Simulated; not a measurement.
# Mn3Hg3In3, r2SCAN: a self-consistent calculation at fixed positions

Program: an electronic-structure code (development build), plane waves with its own PAW datasets. The cell is a known structure type with other elements put in, at an estimated volume. It was generated, and needn't be a real material.

## Input

Lengths are in Å, energies in eV and positions fractional. Keys for the starting density, mixing and convergence are left out.

```yaml
crystal:
  lattice:
    - [7.38649, 0.0, 0.0]
    - [-3.693245, 6.39689, 0.0]
    - [0.0, 0.0, 3.813007]
  atoms:
    - { symbol: Mn, position: [0.3333, 0.6667, 0.0] }
    - { symbol: Mn, position: [0.6667, 0.3333, 0.0] }
    - { symbol: Hg, position: [0.40603, 0.0, 0.5] }
    - { symbol: Hg, position: [0.59397, 0.59397, 0.5] }
    - { symbol: Hg, position: [0.0, 0.40603, 0.5] }
    - { symbol: In, position: [0.7427, 0.0, 0.0] }
    - { symbol: In, position: [0.2573, 0.2573, 0.0] }
    - { symbol: In, position: [0.0, 0.7427, 0.0] }
    - { symbol: Mn, position: [0.0, 0.0, 0.5] }
kpoints:
  mp_grid: { grid: [3, 3, 5], shift: [0.0, 0.0, 0.0] }
magnetization:
  spin_polarized: false
scf:
  occupations: { method: fermi_dirac }
  lower_state_search: "off"
hamiltonian:
  pseudopotentials: { kind: paw }
  xc: r2scan
basis:
  ecutwfc: 500
```

## Result

- Free energy: -70022.4152 eV per cell, -7780.2684 eV per atom (its zero depends on the PAW datasets)
- Energy extrapolated to zero smearing: -70022.1384 eV per cell
- Valence electrons: 144
- k-points at the start of the run: 12
- Spin: not polarised

Electrons near each atom are the smooth valence density's integral over a sphere (radii in Å: Mn 1.40, Hg 1.40, In 1.40). The spheres may overlap, only waves up to 11 Å⁻¹ are summed, and the values aren't ionic charges.

| Atom | Electrons |
|---|---|
| Mn 1 | 14.17 |
| Mn 2 | 14.17 |
| Hg 3 | 18.60 |
| Hg 4 | 18.60 |
| Hg 5 | 18.60 |
| In 6 | 11.54 |
| In 7 | 11.54 |
| In 8 | 11.54 |
| Mn 9 | 14.47 |

Long-wave Fourier components of the smooth valence density, as its integral over the cell times exp(-iG·r), in electrons:

| h k l | d, Å | Re | Im |
|---|---|---|---|
| 0 1 0 | 6.397 | -1.54 | 0.00 |
| 1 0 0 | 6.397 | -1.54 | 0.00 |
| 1 -1 0 | 6.397 | -1.55 | 0.00 |
| 0 0 1 | 3.813 | -5.38 | 0.00 |
| 1 1 0 | 3.693 | 6.71 | -11.0 |
| 1 -2 0 | 3.693 | 6.71 | -11.0 |
| 2 -1 0 | 3.693 | 6.71 | 11.0 |
| 0 1 1 | 3.275 | -5.67 | 0.00 |
| 0 1 -1 | 3.275 | -5.67 | 0.00 |
| 1 0 1 | 3.275 | -5.67 | 0.00 |
| 1 0 -1 | 3.275 | -5.67 | 0.00 |
| 1 -1 1 | 3.275 | -5.68 | 0.00 |
| 1 -1 -1 | 3.275 | -5.68 | 0.00 |
| 0 2 0 | 3.198 | 15.3 | 0.00 |

This state isn't known to be the ground state.
